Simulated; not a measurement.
# Gd2Pt2S4, r2SCAN +U: a self-consistent calculation at fixed positions

Program: an electronic-structure code (development build), plane waves with its own PAW datasets. The cell is a known structure type with other elements put in, at an estimated volume. It was generated, and needn't be a real material.

## Input

Lengths are in Å, energies in eV and positions fractional. Keys for the starting density, mixing and convergence are left out.

```yaml
crystal:
  lattice:
    - [1.94283263, 3.36508229, 0.0]
    - [-3.88566527, 6.73016457, 0.0]
    - [0.0, -2.24338886, 6.763262]
  atoms:
    - { symbol: Gd, position: [0.5, 0.25, 0.5], spin: 7.0 }
    - { symbol: Gd, position: [0.5, 0.75, 0.5], spin: 7.0 }
    - { symbol: Pt, position: [0.0, 0.0, 0.0], spin: 0.0 }
    - { symbol: Pt, position: [0.0, 0.5, 0.0], spin: 0.0 }
    - { symbol: S, position: [0.23618, 0.11809, 0.70854], spin: 0.0 }
    - { symbol: S, position: [0.23618, 0.61809, 0.70854], spin: 0.0 }
    - { symbol: S, position: [0.76382, 0.38191, 0.29146], spin: 0.0 }
    - { symbol: S, position: [0.76382, 0.88191, 0.29146], spin: 0.0 }
kpoints:
  mp_grid: { grid: [5, 3, 3], shift: [0.5, 0.5, 0.5] }
magnetization:
  spin_polarized: true
scf:
  occupations: { method: fermi_dirac }
hamiltonian:
  pseudopotentials: { kind: paw }
  xc: r2scan
  hubbard:
    projectors: all-electron-ortho-atomic
    sites: [{ species: Gd, l: f, u: 4.62, j: 0.69 }]
basis:
  ecutwfc: 500
```

## Result

- Free energy: -47394.5403 eV per cell, -5924.3175 eV per atom (its zero depends on the PAW datasets)
- Energy extrapolated to zero smearing: -47394.4745 eV per cell
- Valence electrons: 96
- k-points at the start of the run: 23
- Spin: collinear
- Total spin moment of the cell: about 16.0 μB

Electrons near each atom are the smooth valence density's integral over a sphere (radii in Å: Gd 1.40, Pt 1.40, S 1.32). The spheres may overlap, only waves up to 11 Å⁻¹ are summed, and the values aren't ionic charges. The spin moments are the program's own, from other spheres that don't overlap.

| Atom | Electrons | Spin moment, μB |
|---|---|---|
| Gd 1 | 15.82 | 6.98 |
| Gd 2 | 15.82 | 6.98 |
| Pt 3 | 16.50 | 0.72 |
| Pt 4 | 16.50 | 0.72 |
| S 5 | 5.43 | 0.07 |
| S 6 | 5.43 | 0.07 |
| S 7 | 5.43 | 0.07 |
| S 8 | 5.43 | 0.07 |

Long-wave Fourier components of the smooth valence density, as its integral over the cell times exp(-iG·r), in electrons:

| h k l | d, Å | Re | Im |
|---|---|---|---|
| 0 0 1 | 6.763 | -4.31 | 0.00 |
| 0 0 2 | 3.382 | 36.0 | 0.00 |
| 0 2 0 | 3.320 | 2.31 | 0.00 |
| 1 2 -1 | 3.320 | 2.31 | 0.00 |
| 1 0 0 | 3.320 | 2.30 | 0.00 |
| 0 2 -1 | 3.194 | 33.2 | 0.00 |
| 1 0 -1 | 3.194 | 33.2 | 0.00 |
| 1 2 0 | 3.194 | 33.2 | 0.00 |
| 0 2 1 | 2.804 | 48.7 | 0.00 |
| 1 2 -2 | 2.804 | 48.7 | 0.00 |
| 1 0 1 | 2.804 | 48.7 | 0.00 |
| 0 2 -2 | 2.590 | 4.20 | 0.00 |
| 1 0 -2 | 2.590 | 4.21 | 0.00 |
| 1 2 1 | 2.590 | 4.21 | 0.00 |

This state isn't known to be the ground state.
